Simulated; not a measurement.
# LuNiO2, r2SCAN0: a self-consistent calculation at fixed positions

Program: an electronic-structure code (development build), plane waves with its own PAW datasets. The cell is a known structure type with other elements put in, then strained and with its atoms displaced. It was generated, and needn't be a real material.

## Input

Lengths are in Å, energies in eV and positions fractional. Keys for the starting density, mixing and convergence are left out.

```yaml
crystal:
  lattice:
    - [1.439318, 2.517065, -0.015052]
    - [-1.513827, 2.560082, 0.011778]
    - [-0.019798, -1.695527, 5.09799]
  atoms:
    - { symbol: Lu, position: [0.503594, 0.549149, 0.536003] }
    - { symbol: Ni, position: [0.033357, 0.979011, 0.005483], spin: 2.0 }
    - { symbol: O, position: [0.275227, 0.31157, 0.794086] }
    - { symbol: O, position: [0.74498, 0.726976, 0.186533] }
kpoints:
  mp_grid: { grid: [7, 7, 4], shift: [0, 0, 0] }
magnetization:
  spin_polarized: true
scf:
  occupations: { method: fermi_dirac }
hamiltonian:
  pseudopotentials: { kind: paw }
  xc: r2scan0
basis:
  ecutwfc: 500
```

## Result

- Free energy: -21719.7905 eV per cell, -5429.9476 eV per atom (its zero depends on the PAW datasets)
- Energy extrapolated to zero smearing: -21719.7895 eV per cell
- Valence electrons: 55
- k-points at the start of the run: 99
- Spin: collinear
- Total spin moment of the cell: about 1.2 μB

Electrons near each atom are the smooth valence density's integral over a sphere (radii in Å: Lu 1.40, Ni 1.38, O 0.95). The spheres may overlap, only waves up to 11 Å⁻¹ are summed, and the values aren't ionic charges. The spin moments are the program's own, from other spheres that don't overlap.

| Atom | Electrons | Spin moment, μB |
|---|---|---|
| Lu 1 | 23.56 | -0.14 |
| Ni 2 | 18.49 | 1.64 |
| O 3 | 5.97 | 0.04 |
| O 4 | 5.87 | 0.11 |

Long-wave Fourier components of the smooth valence density, as its integral over the cell times exp(-iG·r), in electrons:

| h k l | d, Å | Re | Im |
|---|---|---|---|
| 0 0 1 | 5.096 | -1.32 | 4.48 |
| 0 1 0 | 2.555 | -4.58 | 6.66 |
| 0 0 2 | 2.548 | 20.2 | -8.51 |
| 1 1 -1 | 2.504 | -2.75 | 0.99 |
| 1 0 0 | 2.480 | -3.96 | -2.11 |
| 0 1 -1 | 2.438 | 19.3 | 2.12 |
| 1 1 0 | 2.407 | 19.0 | -4.39 |
| 1 0 -1 | 2.405 | 19.0 | 1.78 |
| 0 1 1 | 2.156 | 28.3 | -6.18 |
| 1 1 -2 | 2.116 | 30.2 | -0.39 |
| 1 0 1 | 2.088 | 29.2 | -5.89 |
| 1 0 -2 | 1.960 | -4.15 | -5.91 |
| 0 1 -2 | 1.960 | -4.30 | 0.97 |
| 1 1 1 | 1.951 | -3.96 | 5.74 |

This state isn't known to be the ground state.
